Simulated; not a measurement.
# Se4SnCdCu2, PBE: a self-consistent calculation at fixed positions

Program: an electronic-structure code (development build), plane waves with its own PAW datasets. The cell is disordered. It was generated, and needn't be a real material.

## Input

Lengths are in Å, energies in eV and positions fractional. Keys for the starting density, mixing and convergence are left out.

```yaml
crystal:
  lattice:
    - [5.838364, -0.175603, 0.000254]
    - [-0.115839, 5.718808, 1.335848]
    - [-0.17164, 0.645398, 6.365252]
  atoms:
    - { symbol: Se, position: [0.539686, 0.842512, 0.960207] }
    - { symbol: Se, position: [0.015547, 0.88184, 0.311367] }
    - { symbol: Se, position: [0.601519, 0.017704, 0.48859] }
    - { symbol: Se, position: [0.896948, 0.422387, 0.259422] }
    - { symbol: Sn, position: [0.323406, 0.305707, 0.06615] }
    - { symbol: Cd, position: [0.444335, 0.532194, 0.447038] }
    - { symbol: Cu, position: [0.841958, 0.412231, 0.800663] }
    - { symbol: Cu, position: [0.144215, 0.066459, 0.679712] }
kpoints:
  mp_grid: { grid: [3, 3, 3], shift: [0.0, 0.0, 0.5] }
magnetization:
  spin_polarized: false
scf:
  occupations: { method: gaussian, width: 0.0224 }
  lower_state_search: "off"
hamiltonian:
  pseudopotentials: { kind: paw }
  xc: pbe
basis:
  ecutwfc: 420
```

## Result

- Free energy: -49401.7277 eV per cell, -6175.2160 eV per atom (its zero depends on the PAW datasets)
- Energy extrapolated to zero smearing: -49401.7271 eV per cell
- Valence electrons: 136
- k-points at the start of the run: 14
- Spin: not polarised

Electrons near each atom are the smooth valence density's integral over a sphere (radii in Å: Se 1.40, Sn 1.40, Cd 1.40, Cu 1.40). The spheres may overlap, only waves up to 11 Å⁻¹ are summed, and the values aren't ionic charges.

| Atom | Electrons |
|---|---|
| Se 1 | 14.69 |
| Se 2 | 14.71 |
| Se 3 | 14.67 |
| Se 4 | 14.70 |
| Sn 5 | 11.98 |
| Cd 6 | 18.57 |
| Cu 7 | 17.92 |
| Cu 8 | 17.92 |

Long-wave Fourier components of the smooth valence density, as its integral over the cell times exp(-iG·r), in electrons:

| h k l | d, Å | Re | Im |
|---|---|---|---|
| 0 0 1 | 6.052 | -14.6 | -3.05 |
| 1 0 0 | 5.833 | -1.19 | 3.48 |
| 0 1 0 | 5.551 | -0.32 | -10.3 |
| 0 1 1 | 4.971 | 2.66 | 7.75 |
| 1 0 -1 | 4.231 | 1.81 | 2.27 |
| 1 0 1 | 4.170 | 0.76 | 2.03 |
| 1 -1 0 | 4.107 | 3.86 | -0.43 |
| 1 1 0 | 3.940 | -1.56 | -26.0 |
| 1 -1 -1 | 3.879 | -12.2 | 6.14 |
| 1 1 1 | 3.695 | 5.59 | -17.3 |
| 0 1 -1 | 3.557 | -17.8 | -11.7 |
| 0 1 2 | 3.115 | -7.29 | -1.44 |
| 1 -1 1 | 3.061 | -6.69 | -2.95 |
| 0 0 2 | 3.026 | -3.01 | 15.4 |

This state isn't known to be the ground state.
